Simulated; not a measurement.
# Sn3Rh3Ho3, PBE: a self-consistent calculation at fixed positions

Program: an electronic-structure code (development build), plane waves with its own PAW datasets. The cell is strained, with displaced atoms. It was generated, and needn't be a real material.

## Input

Lengths are in Å, energies in eV and positions fractional. Keys for the starting density, mixing and convergence are left out.

```yaml
crystal:
  lattice:
    - [3.803939, 6.639939, -0.012669]
    - [-3.829787, 6.654862, -0.047653]
    - [0.017485, -0.017406, 3.806299]
  atoms:
    - { symbol: Sn, position: [0.742429, 0.263324, 0.490412] }
    - { symbol: Sn, position: [0.257296, 0.003437, 0.496738] }
    - { symbol: Sn, position: [0.007318, 0.737725, 0.499604] }
    - { symbol: Rh, position: [0.995371, 0.998445, 0.001308] }
    - { symbol: Ho, position: [0.403457, 0.585396, 0.002381] }
    - { symbol: Ho, position: [0.598119, 0.001629, 0.994277] }
    - { symbol: Ho, position: [0.989376, 0.407271, 0.995422] }
    - { symbol: Rh, position: [0.338678, 0.337767, 0.494959] }
    - { symbol: Rh, position: [0.675775, 0.666006, 0.509983] }
kpoints:
  mp_grid: { grid: [3, 3, 5], shift: [0.0, 0.5, 0.0] }
magnetization:
  spin_polarized: false
scf:
  occupations: { method: fermi_dirac }
  lower_state_search: "off"
hamiltonian:
  pseudopotentials: { kind: paw }
  xc: pbe
basis:
  ecutwfc: 420
```

## Result

- Free energy: -71239.3226 eV per cell, -7915.4803 eV per atom (its zero depends on the PAW datasets)
- Energy extrapolated to zero smearing: -71238.2832 eV per cell
- Valence electrons: 156
- k-points at the start of the run: 23
- Spin: not polarised

Electrons near each atom are the smooth valence density's integral over a sphere (radii in Å: Sn 1.40, Rh 1.40, Ho 1.40). The spheres may overlap, only waves up to 11 Å⁻¹ are summed, and the values aren't ionic charges.

| Atom | Electrons |
|---|---|
| Sn 1 | 12.38 |
| Sn 2 | 12.31 |
| Sn 3 | 12.37 |
| Rh 4 | 16.37 |
| Ho 5 | 18.99 |
| Ho 6 | 18.98 |
| Ho 7 | 18.99 |
| Rh 8 | 16.24 |
| Rh 9 | 16.22 |

Long-wave Fourier components of the smooth valence density, as its integral over the cell times exp(-iG·r), in electrons:

| h k l | d, Å | Re | Im |
|---|---|---|---|
| 1 1 0 | 6.647 | -0.28 | 2.03 |
| 0 1 0 | 6.631 | -3.23 | -0.85 |
| 1 0 0 | 6.609 | -0.61 | 1.98 |
| 1 2 0 | 3.839 | 5.02 | 9.48 |
| 2 1 0 | 3.826 | 9.39 | -16.0 |
| 1 -1 0 | 3.817 | 7.06 | 9.52 |
| 0 0 1 | 3.806 | 4.93 | 0.26 |
| 2 2 0 | 3.324 | 13.8 | 4.51 |
| 0 1 -1 | 3.319 | 7.27 | -0.51 |
| 1 1 -1 | 3.316 | 5.69 | 2.65 |
| 0 2 0 | 3.315 | 19.1 | 0.51 |
| 2 0 0 | 3.304 | 14.9 | 2.79 |
| 1 0 1 | 3.303 | 4.68 | 1.28 |
| 1 0 -1 | 3.293 | 6.79 | 1.38 |

This state isn't known to be the ground state.
